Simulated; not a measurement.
# N4Th4, PBEsol: a self-consistent calculation at fixed positions

Program: an electronic-structure code (development build), plane waves with its own PAW datasets. The cell is strained, with displaced atoms. It was generated, and needn't be a real material.

## Input

Lengths are in Å, energies in eV and positions fractional. Keys for the starting density, mixing and convergence are left out.

```yaml
crystal:
  lattice:
    - [-2.399141, 2.68705, 5.209769]
    - [2.518175, -2.568407, 5.209964]
    - [2.569392, 2.738463, 0.059419]
  atoms:
    - { symbol: "N", position: [0.029542, 0.987147, 0.968541] }
    - { symbol: "N", position: [0.979724, 0.511348, 0.506006] }
    - { symbol: "N", position: [0.490643, 0.950489, 0.5444] }
    - { symbol: "N", position: [0.540381, 0.515876, 0.948841] }
    - { symbol: Th, position: [0.288748, 0.260102, 0.02171] }
    - { symbol: Th, position: [0.24636, 0.796665, 0.422189] }
    - { symbol: Th, position: [0.754692, 0.236106, 0.399609] }
    - { symbol: Th, position: [0.753439, 0.752222, 0.004075] }
kpoints:
  mp_grid: { grid: [3, 3, 5], shift: [0.0, 0.5, 0.5] }
magnetization:
  spin_polarized: false
scf:
  occupations: { method: fermi_dirac, width: 0.0192 }
  lower_state_search: "off"
hamiltonian:
  pseudopotentials: { kind: paw }
  xc: pbesol
basis:
  ecutwfc: 420
```

## Result

- Free energy: -53748.9349 eV per cell, -6718.6169 eV per atom (its zero depends on the PAW datasets)
- Energy extrapolated to zero smearing: -53748.9332 eV per cell
- Valence electrons: 68
- k-points at the start of the run: 23
- Spin: not polarised

Electrons near each atom are the smooth valence density's integral over a sphere (radii in Å: N 1.02, Th 1.40). The spheres may overlap, only waves up to 11 Å⁻¹ are summed, and the values aren't ionic charges.

| Atom | Electrons |
|---|---|
| N 1 | 4.88 |
| N 2 | 4.72 |
| N 3 | 4.92 |
| N 4 | 4.79 |
| Th 5 | 8.62 |
| Th 6 | 8.86 |
| Th 7 | 8.68 |
| Th 8 | 8.75 |

Long-wave Fourier components of the smooth valence density, as its integral over the cell times exp(-iG·r), in electrons:

| h k l | d, Å | Re | Im |
|---|---|---|---|
| 0 1 0 | 5.917 | 2.68 | 2.29 |
| 1 0 0 | 5.908 | -1.44 | 0.91 |
| 1 1 0 | 5.208 | 0.08 | -2.86 |
| 0 0 1 | 3.746 | 1.53 | -3.59 |
| 1 -1 0 | 3.591 | 0.21 | -3.50 |
| 1 0 1 | 3.271 | -1.27 | -0.68 |
| 0 1 -1 | 3.217 | 0.37 | -0.41 |
| 1 2 0 | 3.128 | 5.41 | -1.72 |
| 2 1 0 | 3.124 | 0.98 | 1.21 |
| 0 1 1 | 3.115 | -2.62 | -1.19 |
| 1 1 1 | 3.088 | -0.72 | -0.88 |
| 1 0 -1 | 3.066 | -0.94 | 1.79 |
| 1 1 -1 | 2.996 | -1.47 | 4.71 |
| 0 2 0 | 2.958 | -1.39 | 3.39 |

This state isn't known to be the ground state.
